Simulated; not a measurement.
# Cu, a composed functional: a self-consistent calculation at fixed positions

Program: an electronic-structure code (development build), plane waves with its own PAW datasets. The system is an isolated atom, molecule or cluster in a periodic box.

## Input

Lengths are in Å, energies in eV and positions fractional. Keys for the starting density, mixing and convergence are left out.

```yaml
crystal:
  lattice:
    - [11.474139, 0.0, 0.0]
    - [0.0, 10.757437, 0.0]
    - [0.0, 0.0, 11.295271]
  atoms:
    - { symbol: Cu, position: [0.942588, 0.506501, 0.932442] }
kpoints:
  mp_grid: { grid: [1, 1, 1], shift: [0.0, 0.0, 0.0] }
magnetization:
  spin_polarized: false
scf:
  occupations: { method: cold, width: 0.013 }
  lower_state_search: "off"
hamiltonian:
  pseudopotentials: { kind: paw }
  xc: { exchange: r2scan, correlation: pbe }
basis:
  ecutwfc: 500
```

## Result

- Free energy: -6625.9929 eV per cell, -6625.9929 eV per atom (its zero depends on the PAW datasets)
- Energy extrapolated to zero smearing: -6625.9915 eV per cell
- Valence electrons: 19
- k-points at the start of the run: 1
- Spin: not polarised

Electrons near each atom are the smooth valence density's integral over a sphere (radii in Å: Cu 1.40). The spheres may overlap, only waves up to 11 Å⁻¹ are summed, and the values aren't ionic charges.

| Atom | Electrons |
|---|---|
| Cu 1 | 17.92 |

Long-wave Fourier components of the smooth valence density, as its integral over the cell times exp(-iG·r), in electrons:

| h k l | d, Å | Re | Im |
|---|---|---|---|
| 1 0 0 | 11.474 | 17.4 | 6.56 |
| 0 0 1 | 11.295 | 16.9 | 7.64 |
| 0 1 0 | 10.757 | -18.5 | 0.76 |
| 1 0 1 | 8.050 | 12.9 | 12.8 |
| 1 0 -1 | 8.050 | 18.1 | -1.16 |
| 1 1 0 | 7.848 | -17.2 | -5.70 |
| 1 -1 0 | 7.848 | -16.7 | -7.09 |
| 0 1 1 | 7.790 | -16.8 | -6.78 |
| 0 1 -1 | 7.790 | -16.2 | 8.13 |
| 1 1 1 | 6.445 | -13.1 | -12.0 |
| 1 1 -1 | 6.445 | -17.7 | 1.85 |
| 1 -1 1 | 6.445 | -12.0 | -13.1 |
| 1 -1 -1 | 6.445 | -17.8 | 0.41 |
| 2 0 0 | 5.737 | 13.1 | 11.5 |

This state isn't known to be the ground state.
